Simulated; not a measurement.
# Tl6IO2, r2SCAN: a self-consistent calculation at fixed positions

Program: an electronic-structure code (development build), plane waves with its own PAW datasets. The cell is a crystal's, with a point defect. It was generated, and needn't be a real material.

## Input

Lengths are in Å, energies in eV and positions fractional. Keys for the starting density, mixing and convergence are left out.

```yaml
crystal:
  lattice:
    - [3.633031, 6.337885, 0.010243]
    - [-3.657124, 6.351795, 0.008588]
    - [0.001473, 0.009675, 6.591327]
  atoms:
    - { symbol: Tl, position: [0.150725, 0.176012, 0.258232] }
    - { symbol: Tl, position: [0.842284, 0.328495, 0.742455] }
    - { symbol: Tl, position: [0.663361, 0.173964, 0.259169] }
    - { symbol: Tl, position: [0.833918, 0.839759, 0.755984] }
    - { symbol: Tl, position: [0.158427, 0.680227, 0.237644] }
    - { symbol: Tl, position: [0.315629, 0.846981, 0.748052] }
    - { symbol: I, position: [0.339876, 0.354231, 0.715103] }
    - { symbol: O, position: [0.008198, 0.986139, 0.003248] }
    - { symbol: O, position: [0.007061, 0.984278, 0.506863] }
kpoints:
  mp_grid: { grid: [3, 3, 3], shift: [0.5, 0.0, 0.0] }
magnetization:
  spin_polarized: false
scf:
  occupations: { method: fermi_dirac, width: 0.1047 }
  lower_state_search: "off"
hamiltonian:
  pseudopotentials: { kind: paw }
  xc: r2scan
total_charge: -1
basis:
  ecutwfc: 500
```

## Result

- Free energy: -77409.1646 eV per cell, -8601.0183 eV per atom (its zero depends on the PAW datasets)
- Energy extrapolated to zero smearing: -77409.0921 eV per cell
- Valence electrons: 108
- k-points at the start of the run: 14
- Spin: not polarised

Electrons near each atom are the smooth valence density's integral over a sphere (radii in Å: Tl 1.40, I 1.40, O 0.95). The spheres may overlap, only waves up to 11 Å⁻¹ are summed, and the values aren't ionic charges.

| Atom | Electrons |
|---|---|
| Tl 1 | 11.19 |
| Tl 2 | 11.18 |
| Tl 3 | 11.19 |
| Tl 4 | 11.19 |
| Tl 5 | 11.21 |
| Tl 6 | 11.21 |
| I 7 | 15.12 |
| O 8 | 5.52 |
| O 9 | 5.52 |

Long-wave Fourier components of the smooth valence density, as its integral over the cell times exp(-iG·r), in electrons:

| h k l | d, Å | Re | Im |
|---|---|---|---|
| 0 0 1 | 6.591 | -3.86 | 14.8 |
| 1 1 0 | 6.345 | 18.7 | 14.2 |
| 0 1 0 | 6.332 | 14.6 | -11.8 |
| 1 0 0 | 6.311 | 17.3 | -13.2 |
| 1 1 1 | 4.578 | 4.65 | -6.22 |
| 0 1 1 | 4.569 | -4.42 | -1.87 |
| 1 1 -1 | 4.564 | -2.84 | 3.39 |
| 0 1 -1 | 4.564 | 7.07 | 10.7 |
| 1 0 1 | 4.563 | -2.24 | -4.70 |
| 1 0 -1 | 4.554 | 6.10 | 8.21 |
| 1 2 0 | 3.665 | 4.79 | -1.48 |
| 2 1 0 | 3.653 | 5.36 | -4.90 |
| 1 -1 0 | 3.645 | 5.38 | -1.28 |
| 0 0 2 | 3.296 | -45.7 | -5.08 |

This state isn't known to be the ground state.
